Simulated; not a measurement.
# Mg2H2O8Li, PBE: a self-consistent calculation at fixed positions

Program: an electronic-structure code (development build), plane waves with its own PAW datasets. The cell is a crystal's, with a point defect. It was generated, and needn't be a real material.

## Input

Lengths are in Å, energies in eV and positions fractional. Keys for the starting density, mixing and convergence are left out.

```yaml
crystal:
  lattice:
    - [4.576965, -0.002479, 0.048182]
    - [-0.003, 5.537368, -0.01773]
    - [-0.019083, -0.015388, 5.003163]
  atoms:
    - { symbol: Mg, position: [0.510507, 0.66989, 0.262449] }
    - { symbol: Mg, position: [0.517199, 0.320874, 0.759839] }
    - { symbol: H, position: [0.010714, 0.18309, 0.275445] }
    - { symbol: H, position: [0.999101, 0.805911, 0.758867] }
    - { symbol: O, position: [0.207907, 0.115265, 0.933525] }
    - { symbol: O, position: [0.801209, 0.10192, 0.561799] }
    - { symbol: O, position: [0.785364, 0.887765, 0.067304] }
    - { symbol: O, position: [0.223989, 0.877241, 0.440735] }
    - { symbol: O, position: [0.278636, 0.374508, 0.399142] }
    - { symbol: O, position: [0.74368, 0.372057, 0.112918] }
    - { symbol: O, position: [0.763845, 0.62573, 0.613095] }
    - { symbol: O, position: [0.249213, 0.604602, 0.892036] }
    - { symbol: Li, position: [0.368848, 0.079865, 0.224568] }
kpoints:
  mp_grid: { grid: [4, 3, 4], shift: [0.5, 0.0, 0.0] }
magnetization:
  spin_polarized: false
scf:
  occupations: { method: fermi_dirac, width: 0.013 }
  lower_state_search: "off"
hamiltonian:
  pseudopotentials: { kind: paw }
  xc: pbe
basis:
  ecutwfc: 420
```

## Result

- Free energy: -8600.4787 eV per cell, -661.5753 eV per atom (its zero depends on the PAW datasets)
- Energy extrapolated to zero smearing: -8600.4709 eV per cell
- Valence electrons: 73
- k-points at the start of the run: 24
- Spin: not polarised

Electrons near each atom are the smooth valence density's integral over a sphere (radii in Å: Mg 1.40, H 0.66, O 0.95, Li 1.40). The spheres may overlap, only waves up to 11 Å⁻¹ are summed, and the values aren't ionic charges.

| Atom | Electrons |
|---|---|
| Mg 1 | 9.75 |
| Mg 2 | 9.64 |
| H 3 | 0.36 |
| H 4 | 0.34 |
| O 5 | 5.37 |
| O 6 | 5.26 |
| O 7 | 5.28 |
| O 8 | 5.38 |
| O 9 | 5.41 |
| O 10 | 5.35 |
| O 11 | 5.32 |
| O 12 | 5.30 |
| Li 13 | 5.21 |

Long-wave Fourier components of the smooth valence density, as its integral over the cell times exp(-iG·r), in electrons:

| h k l | d, Å | Re | Im |
|---|---|---|---|
| 0 1 0 | 5.537 | -4.50 | -1.54 |
| 0 0 1 | 5.003 | -0.16 | -2.11 |
| 1 0 0 | 4.577 | -12.2 | -0.50 |
| 0 1 -1 | 3.724 | -8.08 | -0.08 |
| 0 1 1 | 3.701 | 8.12 | -3.48 |
| 1 -1 0 | 3.530 | 10.9 | -2.61 |
| 1 1 0 | 3.526 | 9.03 | 0.17 |
| 1 0 1 | 3.388 | -1.21 | 2.75 |
| 1 0 -1 | 3.366 | 1.35 | -2.41 |
| 1 -1 1 | 2.897 | 10.5 | -1.41 |
| 1 1 1 | 2.884 | -13.9 | 2.05 |
| 1 1 -1 | 2.881 | 11.1 | -0.79 |
| 1 -1 -1 | 2.872 | -9.61 | -0.12 |
| 0 2 0 | 2.769 | -4.34 | -1.72 |

This state isn't known to be the ground state.
